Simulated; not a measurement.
# O3CrCe, a composed functional: a self-consistent calculation at fixed positions

Program: an electronic-structure code (development build), plane waves with its own PAW datasets. The cell is strained, with displaced atoms. It was generated, and needn't be a real material.

## Input

Lengths are in Å, energies in eV and positions fractional. Keys for the starting density, mixing and convergence are left out.

```yaml
crystal:
  lattice:
    - [4.025523, 0.033679, -0.035764]
    - [0.033679, 3.984818, 0.025549]
    - [-0.035764, 0.025549, 3.96164]
  atoms:
    - { symbol: O, position: [0.501566, 0.488236, 0.0006] }
    - { symbol: O, position: [0.969158, 0.518859, 0.499236] }
    - { symbol: O, position: [0.513076, 0.978312, 0.508193] }
    - { symbol: Cr, position: [0.51692, 0.49681, 0.511176] }
    - { symbol: Ce, position: [0.995949, 0.013704, 0.003698] }
kpoints:
  mp_grid: { grid: [5, 5, 5], shift: [0.0, 0.0, 0.0] }
magnetization:
  spin_polarized: false
scf:
  occupations: { method: methfessel_paxton, width: 0.01 }
  lower_state_search: "off"
hamiltonian:
  pseudopotentials: { kind: paw }
  xc: { exchange: { rpbe: 0.65, b88: 0.35 }, correlation: lyp }
basis:
  ecutwfc: 420
```

## Result

- Free energy: -11681.9912 eV per cell, -2336.3982 eV per atom (its zero depends on the PAW datasets)
- Energy extrapolated to zero smearing: -11681.9912 eV per cell
- Valence electrons: 44
- k-points at the start of the run: 63
- Spin: not polarised

Electrons near each atom are the smooth valence density's integral over a sphere (radii in Å: O 0.95, Cr 1.40, Ce 1.40). The spheres may overlap, only waves up to 11 Å⁻¹ are summed, and the values aren't ionic charges.

| Atom | Electrons |
|---|---|
| O 1 | 5.69 |
| O 2 | 5.70 |
| O 3 | 5.69 |
| Cr 4 | 14.29 |
| Ce 5 | 9.16 |

Long-wave Fourier components of the smooth valence density, as the integral over the cell of the density times exp(-iG·r), in electrons:

| h k l | d, Å | Re | Im |
|---|---|---|---|
| 1 0 0 | 4.025 | -9.37 | 2.81 |
| 0 1 0 | 3.984 | -9.35 | 0.13 |
| 0 0 1 | 3.961 | -9.32 | 0.83 |
| 1 1 0 | 2.856 | 8.85 | -1.33 |
| 1 0 -1 | 2.849 | 8.91 | -1.05 |
| 0 1 1 | 2.828 | 8.72 | -2.09 |
| 1 -1 0 | 2.808 | 8.87 | -1.42 |
| 1 0 1 | 2.798 | 8.54 | -2.94 |
| 0 1 -1 | 2.791 | 8.62 | -1.14 |
| 1 1 -1 | 2.320 | 5.93 | 0.92 |
| 1 -1 -1 | 2.314 | 5.69 | 1.01 |
| 1 1 1 | 2.313 | 6.00 | 1.52 |
| 1 -1 1 | 2.267 | 5.50 | 1.56 |
| 2 0 0 | 2.012 | 17.0 | -0.72 |

This state isn't known to be the ground state. Spin polarisation was switched off, and a magnetic state may lie much lower.
